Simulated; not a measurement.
# Pb2Pt4O8, PBE: a self-consistent calculation at fixed positions

Program: an electronic-structure code (development build), plane waves with its own PAW datasets. The cell is strained, with displaced atoms. It was generated, and needn't be a real material.

## Input

Lengths are in Å, energies in eV and positions fractional. Keys for the starting density, mixing and convergence are left out.

```yaml
crystal:
  lattice:
    - [6.162839, 0.071389, -0.071744]
    - [-2.787368, 5.948591, 0.024013]
    - [-1.880041, -1.629624, 5.152319]
  atoms:
    - { symbol: Pb, position: [0.721519, 0.839508, 0.152936] }
    - { symbol: Pb, position: [0.259104, 0.136055, 0.84584] }
    - { symbol: Pt, position: [0.988338, 0.489844, 0.488738] }
    - { symbol: Pt, position: [0.502906, 0.960924, 0.471344] }
    - { symbol: Pt, position: [0.01085, 0.499311, 0.009668] }
    - { symbol: Pt, position: [0.478102, 0.497575, 0.488716] }
    - { symbol: O, position: [0.624872, 0.290495, 0.378391] }
    - { symbol: O, position: [0.400873, 0.720903, 0.680833] }
    - { symbol: O, position: [0.34737, 0.50479, 0.154042] }
    - { symbol: O, position: [0.661898, 0.490297, 0.900417] }
    - { symbol: O, position: [0.190707, 0.877325, 0.1912] }
    - { symbol: O, position: [0.835566, 0.143916, 0.805841] }
    - { symbol: O, position: [0.154511, 0.265154, 0.480662] }
    - { symbol: O, position: [0.904986, 0.745358, 0.50977] }
kpoints:
  mp_grid: { grid: [4, 3, 4], shift: [0.0, 0.5, 0.5] }
magnetization:
  spin_polarized: false
scf:
  occupations: { method: fermi_dirac, width: 0.0491 }
  lower_state_search: "off"
hamiltonian:
  pseudopotentials: { kind: paw }
  xc: pbe
basis:
  ecutwfc: 420
```

## Result

- Free energy: -78431.1599 eV per cell, -5602.2257 eV per atom (its zero depends on the PAW datasets)
- Energy extrapolated to zero smearing: -78431.1342 eV per cell
- Valence electrons: 148
- k-points at the start of the run: 24
- Spin: not polarised

Electrons near each atom are the smooth valence density's integral over a sphere (radii in Å: Pb 1.40, Pt 1.40, O 0.95). The spheres may overlap, only waves up to 11 Å⁻¹ are summed, and the values aren't ionic charges.

| Atom | Electrons |
|---|---|
| Pb 1 | 11.94 |
| Pb 2 | 11.84 |
| Pt 3 | 17.36 |
| Pt 4 | 17.36 |
| Pt 5 | 17.16 |
| Pt 6 | 17.54 |
| O 7 | 5.70 |
| O 8 | 5.63 |
| O 9 | 5.84 |
| O 10 | 5.62 |
| O 11 | 5.65 |
| O 12 | 5.59 |
| O 13 | 5.66 |
| O 14 | 5.64 |

Long-wave Fourier components of the smooth valence density, as the integral over the cell of the density times exp(-iG·r), in electrons:

| h k l | d, Å | Re | Im |
|---|---|---|---|
| 0 1 0 | 5.705 | -24.2 | 2.93 |
| 1 -1 0 | 5.262 | -10.0 | 5.32 |
| 0 0 1 | 5.128 | -22.5 | -6.01 |
| 1 0 0 | 5.063 | -4.19 | -2.69 |
| 1 0 -1 | 4.777 | 15.2 | -2.35 |
| 0 1 -1 | 4.553 | -7.84 | -2.92 |
| 1 -1 -1 | 4.034 | 3.41 | -4.76 |
| 1 -1 1 | 3.393 | 6.64 | -1.18 |
| 1 1 -1 | 3.378 | -12.2 | -5.26 |
| 0 1 1 | 3.346 | 13.4 | 1.45 |
| 1 -2 0 | 3.250 | 5.97 | 2.10 |
| 1 1 0 | 3.110 | -20.9 | -4.16 |
| 1 0 1 | 3.011 | 19.2 | 2.77 |
| 2 -1 -1 | 2.993 | -23.0 | 11.1 |

This state isn't known to be the ground state.
